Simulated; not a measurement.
# Rb3F6Tl, r2SCAN: a self-consistent calculation at fixed positions

Program: an electronic-structure code (development build), plane waves with its own PAW datasets. The cell is disordered. It was generated, and needn't be a real material.

## Input

Lengths are in Å, energies in eV and positions fractional. Keys for the starting density, mixing and convergence are left out.

```yaml
crystal:
  lattice:
    - [5.521724, -1.43062, 0.717822]
    - [-1.081503, 6.065122, -0.469019]
    - [0.216976, -0.24957, 6.416047]
  atoms:
    - { symbol: Rb, position: [0.024561, 0.892911, 0.058125] }
    - { symbol: F, position: [0.601847, 0.390002, 0.219922] }
    - { symbol: F, position: [0.168012, 0.990768, 0.639777] }
    - { symbol: Rb, position: [0.374905, 0.711679, 0.382091] }
    - { symbol: Rb, position: [0.703402, 0.163034, 0.780683] }
    - { symbol: F, position: [0.818321, 0.218441, 0.209713] }
    - { symbol: F, position: [0.852705, 0.535502, 0.3691] }
    - { symbol: F, position: [0.324818, 0.340375, 0.115975] }
    - { symbol: F, position: [0.604114, 0.517825, 0.994874] }
    - { symbol: Tl, position: [0.28862, 0.5303, 0.851661] }
kpoints:
  mp_grid: { grid: [4, 3, 3], shift: [0.0, 0.5, 0.5] }
magnetization:
  spin_polarized: false
scf:
  occupations: { method: fermi_dirac }
  lower_state_search: "off"
hamiltonian:
  pseudopotentials: { kind: paw }
  xc: r2scan
basis:
  ecutwfc: 500
```

## Result

- Free energy: -26144.6453 eV per cell, -2614.4645 eV per atom (its zero depends on the PAW datasets)
- Energy extrapolated to zero smearing: -26144.5963 eV per cell
- Valence electrons: 82
- k-points at the start of the run: 19
- Spin: not polarised

Electrons near each atom are the smooth valence density's integral over a sphere (radii in Å: Rb 1.40, F 0.96, Tl 1.40). The spheres may overlap, only waves up to 11 Å⁻¹ are summed, and the values aren't ionic charges.

| Atom | Electrons |
|---|---|
| Rb 1 | 7.51 |
| F 2 | 6.58 |
| F 3 | 6.67 |
| Rb 4 | 7.49 |
| Rb 5 | 7.47 |
| F 6 | 6.67 |
| F 7 | 6.61 |
| F 8 | 6.77 |
| F 9 | 6.85 |
| Tl 10 | 11.27 |

Long-wave Fourier components of the smooth valence density, as its integral over the cell times exp(-iG·r), in electrons:

| h k l | d, Å | Re | Im |
|---|---|---|---|
| 0 0 1 | 6.325 | 14.9 | -8.66 |
| 0 1 0 | 5.593 | -16.5 | -6.61 |
| 1 0 0 | 5.169 | -5.52 | -1.71 |
| 1 -1 0 | 4.939 | 3.78 | -4.74 |
| 0 1 -1 | 4.310 | -4.56 | -17.3 |
| 1 0 1 | 4.282 | 6.91 | 0.99 |
| 1 -1 1 | 4.266 | 5.79 | 1.67 |
| 0 1 1 | 4.079 | -12.9 | 2.48 |
| 1 0 -1 | 3.771 | -16.9 | -0.92 |
| 1 -1 -1 | 3.603 | 20.4 | 3.38 |
| 1 1 0 | 3.198 | 24.9 | 1.33 |
| 0 0 2 | 3.162 | -7.88 | 0.20 |
| 1 -2 0 | 3.036 | -4.73 | -5.05 |
| 1 1 1 | 2.911 | 2.78 | 10.7 |

This state isn't known to be the ground state.
